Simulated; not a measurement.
# CSH2, a composed functional: a self-consistent calculation at fixed positions

Program: an electronic-structure code (development build), plane waves with its own PAW datasets. The system is an isolated atom, molecule or cluster in a periodic box.

## Input

Lengths are in Å, energies in eV and positions fractional. Keys for the starting density, mixing and convergence are left out.

```yaml
crystal:
  lattice:
    - [8.883208, 0.0, 0.0]
    - [0.0, 10.52153, 0.0]
    - [0.0, 0.0, 9.991438]
  atoms:
    - { symbol: C, position: [0.507689082, 0.528008657, 0.515457137] }
    - { symbol: S, position: [0.540970028, 0.3875538, 0.546826448] }
    - { symbol: H, position: [0.459029972, 0.564363481, 0.408115324] }
    - { symbol: H, position: [0.491789729, 0.6124462, 0.591884676] }
kpoints:
  mp_grid: { grid: [1, 1, 1], shift: [0.0, 0.0, 0.0] }
magnetization:
  spin_polarized: false
scf:
  occupations: { method: fermi_dirac }
  lower_state_search: "off"
hamiltonian:
  pseudopotentials: { kind: paw }
  xc: { exchange: rpbe, correlation: lyp }
basis:
  ecutwfc: 420
```

## Result

- Free energy: -1189.9046 eV per cell, -297.4762 eV per atom (its zero depends on the PAW datasets)
- Energy extrapolated to zero smearing: -1189.9045 eV per cell
- Valence electrons: 12
- k-points at the start of the run: 1
- Spin: not polarised

Electrons near each atom are the smooth valence density's integral over a sphere (radii in Å: C 1.06, S 1.32, H 0.66). The spheres may overlap, only waves up to 11 Å⁻¹ are summed, and the values aren't ionic charges.

| Atom | Electrons |
|---|---|
| C 1 | 4.24 |
| S 2 | 5.73 |
| H 3 | 0.74 |
| H 4 | 0.78 |

Long-wave Fourier components of the smooth valence density, as its integral over the cell times exp(-iG·r), in electrons:

| h k l | d, Å | Re | Im |
|---|---|---|---|
| 0 1 0 | 10.521 | -9.62 | -2.09 |
| 0 0 1 | 9.991 | -10.6 | 1.98 |
| 1 0 0 | 8.883 | -10.8 | 1.33 |
| 0 1 1 | 7.245 | 9.37 | 0.40 |
| 0 1 -1 | 7.245 | 7.79 | 3.28 |
| 1 1 0 | 6.788 | 9.67 | 0.79 |
| 1 -1 0 | 6.788 | 7.80 | -2.68 |
| 1 0 1 | 6.639 | 9.14 | -2.95 |
| 1 0 -1 | 6.639 | 10.2 | 0.58 |
| 1 1 1 | 5.614 | -8.89 | 0.80 |
| 1 1 -1 | 5.614 | -8.33 | -2.18 |
| 1 -1 1 | 5.614 | -5.95 | 3.46 |
| 1 -1 -1 | 5.614 | -8.05 | 1.29 |
| 0 2 0 | 5.261 | 4.55 | 2.03 |

This state isn't known to be the ground state.
